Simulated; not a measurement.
# Sn4Ir4Tm4, r2SCAN: a self-consistent calculation at fixed positions

Program: an electronic-structure code (development build), plane waves with its own PAW datasets. The cell is a known structure type with other elements put in, then strained and with its atoms displaced. It was generated, and needn't be a real material.

## Input

Lengths are in Å, energies in eV and positions fractional. Keys for the starting density, mixing and convergence are left out.

```yaml
crystal:
  lattice:
    - [7.10817, 0.078864, 0.020777]
    - [0.049925, 4.51928, -0.001942]
    - [0.021783, -0.003216, 7.540235]
  atoms:
    - { symbol: Sn, position: [0.756876, 0.261926, 0.621854] }
    - { symbol: Sn, position: [0.746358, 0.766254, 0.121592] }
    - { symbol: Sn, position: [0.245395, 0.285408, 0.872314] }
    - { symbol: Sn, position: [0.238442, 0.755257, 0.371896] }
    - { symbol: Ir, position: [0.133608, 0.263459, 0.551818] }
    - { symbol: Ir, position: [0.346206, 0.755069, 0.082761] }
    - { symbol: Ir, position: [0.629753, 0.226274, 0.945897] }
    - { symbol: Ir, position: [0.855635, 0.751599, 0.437551] }
    - { symbol: Tm, position: [0.01932, 0.244785, 0.194231] }
    - { symbol: Tm, position: [0.481641, 0.717108, 0.678603] }
    - { symbol: Tm, position: [0.531666, 0.253721, 0.317392] }
    - { symbol: Tm, position: [0.973666, 0.767031, 0.832307] }
kpoints:
  mp_grid: { grid: [3, 4, 3], shift: [0.5, 0.0, 0.0] }
magnetization:
  spin_polarized: false
scf:
  occupations: { method: gaussian, width: 0.2555 }
  lower_state_search: standard
hamiltonian:
  pseudopotentials: { kind: paw }
  xc: r2scan
basis:
  ecutwfc: 500
```

## Result

- Free energy: -123643.0014 eV per cell, -10303.5835 eV per atom (its zero depends on the PAW datasets)
- Energy extrapolated to zero smearing: -123642.3823 eV per cell
- Valence electrons: 216
- k-points at the start of the run: 19
- Spin: not polarised

Electrons near each atom are the smooth valence density's integral over a sphere (radii in Å: Sn 1.40, Ir 1.40, Tm 1.40). The spheres may overlap, only waves up to 11 Å⁻¹ are summed, and the values aren't ionic charges.

| Atom | Electrons |
|---|---|
| Sn 1 | 12.63 |
| Sn 2 | 12.69 |
| Sn 3 | 12.56 |
| Sn 4 | 12.81 |
| Ir 5 | 16.05 |
| Ir 6 | 16.13 |
| Ir 7 | 16.03 |
| Ir 8 | 16.08 |
| Tm 9 | 21.00 |
| Tm 10 | 20.96 |
| Tm 11 | 20.98 |
| Tm 12 | 20.99 |

Long-wave Fourier components of the smooth valence density, as the integral over the cell of the density times exp(-iG·r), in electrons:

| h k l | d, Å | Re | Im |
|---|---|---|---|
| 0 0 1 | 7.540 | -1.05 | -5.26 |
| 1 0 0 | 7.107 | 2.10 | 1.90 |
| 1 0 1 | 5.187 | -2.24 | -1.47 |
| 1 0 -1 | 5.157 | -0.06 | 0.33 |
| 0 1 0 | 4.518 | -2.01 | -0.11 |
| 0 1 -1 | 3.877 | 23.2 | 7.35 |
| 0 1 1 | 3.874 | -12.5 | -2.29 |
| 1 1 0 | 3.852 | 5.18 | 5.08 |
| 1 -1 0 | 3.775 | 3.50 | 4.05 |
| 0 0 2 | 3.770 | -11.6 | 1.60 |
| 2 0 0 | 3.553 | 19.5 | -3.84 |
| 1 1 1 | 3.433 | -1.47 | 7.35 |
| 1 1 -1 | 3.427 | 2.94 | 7.65 |
| 1 -1 1 | 3.381 | -5.30 | 4.86 |

This state isn't known to be the ground state. Spin polarisation was switched off, and a magnetic state may lie much lower.
